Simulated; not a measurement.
# Rh2Pb2Te2SeS2, a composed functional: a self-consistent calculation at fixed positions

Program: an electronic-structure code (development build), plane waves with its own PAW datasets. The cell is a crystal's, with a point defect. It was generated, and needn't be a real material.

## Input

Lengths are in Å, energies in eV and positions fractional. Keys for the starting density, mixing and convergence are left out.

```yaml
crystal:
  lattice:
    - [1.994204, 3.361386, -0.02846]
    - [-2.131537, 3.440676, -0.026564]
    - [-0.007545, -0.126413, 15.628315]
  atoms:
    - { symbol: Rh, position: [0.995822, 0.0222, 0.182076] }
    - { symbol: Rh, position: [0.994624, 0.050922, 0.784319] }
    - { symbol: Pb, position: [0.342629, 0.365814, 0.605049] }
    - { symbol: Pb, position: [0.612089, 0.739894, 0.398379] }
    - { symbol: Te, position: [0.404226, 0.387644, 0.922232] }
    - { symbol: Te, position: [0.707211, 0.671281, 0.05709] }
    - { symbol: Se, position: [0.384241, 0.261652, 0.284506] }
    - { symbol: S, position: [0.73406, 0.677334, 0.704025] }
    - { symbol: S, position: [0.948756, 0.997676, 0.502168] }
kpoints:
  mp_grid: { grid: [3, 3, 1], shift: [0, 0, 0] }
magnetization:
  spin_polarized: false
scf:
  occupations: { method: gaussian, width: 0.0266 }
hamiltonian:
  pseudopotentials: { kind: paw }
  xc:
    exchange: hjs_pbesol
    correlation: pbesol
    exx: { coeff: 0.343, omega: 0.227 }
total_charge: 1
basis:
  ecutwfc: 420
```

## Result

The hybrid ran on the mesh above. Its free energy and density were then corrected to a 5×5×2 mesh, by adding the change that a PBEsol run showed between the two meshes.

- Free energy: -57468.3706 eV per cell, -6385.3745 eV per atom (its zero depends on the PAW datasets)
- Valence electrons: 121
- k-points at the start of the run: 5
- Spin: not polarised

Electrons near each atom are the smooth valence density's integral over a sphere (radii in Å: Rh 1.40, Pb 1.40, Te 1.40, Se 1.40, S 1.32). The spheres may overlap, only waves up to 11 Å⁻¹ are summed, and the values aren't ionic charges.

| Atom | Electrons |
|---|---|
| Rh 1 | 15.79 |
| Rh 2 | 15.79 |
| Pb 3 | 11.91 |
| Pb 4 | 11.98 |
| Te 5 | 13.84 |
| Te 6 | 13.86 |
| Se 7 | 14.94 |
| S 8 | 5.26 |
| S 9 | 5.35 |

Long-wave Fourier components of the smooth valence density, as its integral over the cell times exp(-iG·r), in electrons:

| h k l | d, Å | Re | Im |
|---|---|---|---|
| 0 0 1 | 15.627 | 6.38 | -6.52 |
| 0 0 2 | 7.813 | -11.6 | 0.31 |
| 0 0 3 | 5.209 | 0.35 | 2.13 |
| 0 0 4 | 3.907 | 1.17 | -3.47 |
| 0 1 0 | 3.589 | 4.98 | -9.80 |
| 0 1 -1 | 3.503 | -5.36 | 6.25 |
| 0 1 1 | 3.492 | 1.12 | -4.30 |
| 1 0 0 | 3.465 | -4.87 | -0.25 |
| 1 1 0 | 3.399 | 4.22 | 8.22 |
| 1 0 -1 | 3.390 | 1.99 | -1.72 |
| 1 0 1 | 3.376 | 8.01 | 12.2 |
| 1 1 -1 | 3.332 | 11.0 | -12.9 |
| 1 1 1 | 3.310 | 4.08 | 7.56 |
| 0 1 -2 | 3.270 | -25.7 | 18.5 |

This state isn't known to be the ground state.
